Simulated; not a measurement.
# TeRb2Cl6, PBE: a self-consistent calculation at fixed positions

Program: an electronic-structure code (development build), plane waves with its own PAW datasets. The cell is strained, with displaced atoms. It was generated, and needn't be a real material.

## Input

Lengths are in Å, energies in eV and positions fractional. Keys for the starting density, mixing and convergence are left out.

```yaml
crystal:
  lattice:
    - [-0.092868, 5.026097, 5.082331]
    - [5.02549, 0.069683, 4.91978]
    - [5.214094, 5.05215, -0.118921]
  atoms:
    - { symbol: Te, position: [0.991105, 0.011348, 0.994513] }
    - { symbol: Rb, position: [0.238228, 0.266535, 0.261931] }
    - { symbol: Rb, position: [0.754227, 0.752655, 0.749427] }
    - { symbol: Cl, position: [0.742516, 0.22875, 0.262011] }
    - { symbol: Cl, position: [0.247134, 0.754514, 0.237843] }
    - { symbol: Cl, position: [0.26064, 0.753007, 0.744447] }
    - { symbol: Cl, position: [0.767879, 0.235859, 0.748083] }
    - { symbol: Cl, position: [0.262784, 0.230332, 0.768334] }
    - { symbol: Cl, position: [0.748929, 0.74407, 0.263971] }
kpoints:
  mp_grid: { grid: [3, 3, 3], shift: [0.0, 0.0, 0.0] }
magnetization:
  spin_polarized: false
scf:
  occupations: { method: fermi_dirac }
  lower_state_search: "off"
hamiltonian:
  pseudopotentials: { kind: paw }
  xc: pbe
basis:
  ecutwfc: 420
```

## Result

- Free energy: -20002.6861 eV per cell, -2222.5207 eV per atom (its zero depends on the PAW datasets)
- Energy extrapolated to zero smearing: -20002.6861 eV per cell
- Valence electrons: 76
- k-points at the start of the run: 14
- Spin: not polarised

Electrons near each atom are the smooth valence density's integral over a sphere (radii in Å: Te 1.40, Rb 1.40, Cl 1.28). The spheres may overlap, only waves up to 11 Å⁻¹ are summed, and the values aren't ionic charges.

| Atom | Electrons |
|---|---|
| Te 1 | 13.96 |
| Rb 2 | 7.44 |
| Rb 3 | 7.44 |
| Cl 4 | 6.20 |
| Cl 5 | 6.23 |
| Cl 6 | 6.18 |
| Cl 7 | 6.27 |
| Cl 8 | 6.21 |
| Cl 9 | 6.19 |

Long-wave Fourier components of the smooth valence density, as the integral over the cell of the density times exp(-iG·r), in electrons:

| h k l | d, Å | Re | Im |
|---|---|---|---|
| 0 0 1 | 5.985 | 12.7 | 0.42 |
| 1 0 0 | 5.945 | 13.6 | 0.66 |
| 1 1 1 | 5.806 | 14.9 | 0.27 |
| 0 1 0 | 5.700 | 14.6 | -0.64 |
| 0 1 1 | 5.160 | 10.8 | 0.98 |
| 1 1 0 | 5.055 | 10.5 | 0.13 |
| 1 0 1 | 5.003 | 10.5 | -0.54 |
| 1 0 -1 | 3.715 | 12.0 | -0.64 |
| 1 1 2 | 3.627 | 11.8 | -2.61 |
| 2 1 1 | 3.573 | 11.8 | 1.44 |
| 1 -1 0 | 3.558 | 11.7 | 2.42 |
| 0 1 -1 | 3.539 | 11.8 | -2.14 |
| 1 2 1 | 3.515 | 11.7 | -2.27 |
| 0 1 2 | 3.159 | 10.9 | -0.15 |

This state isn't known to be the ground state.
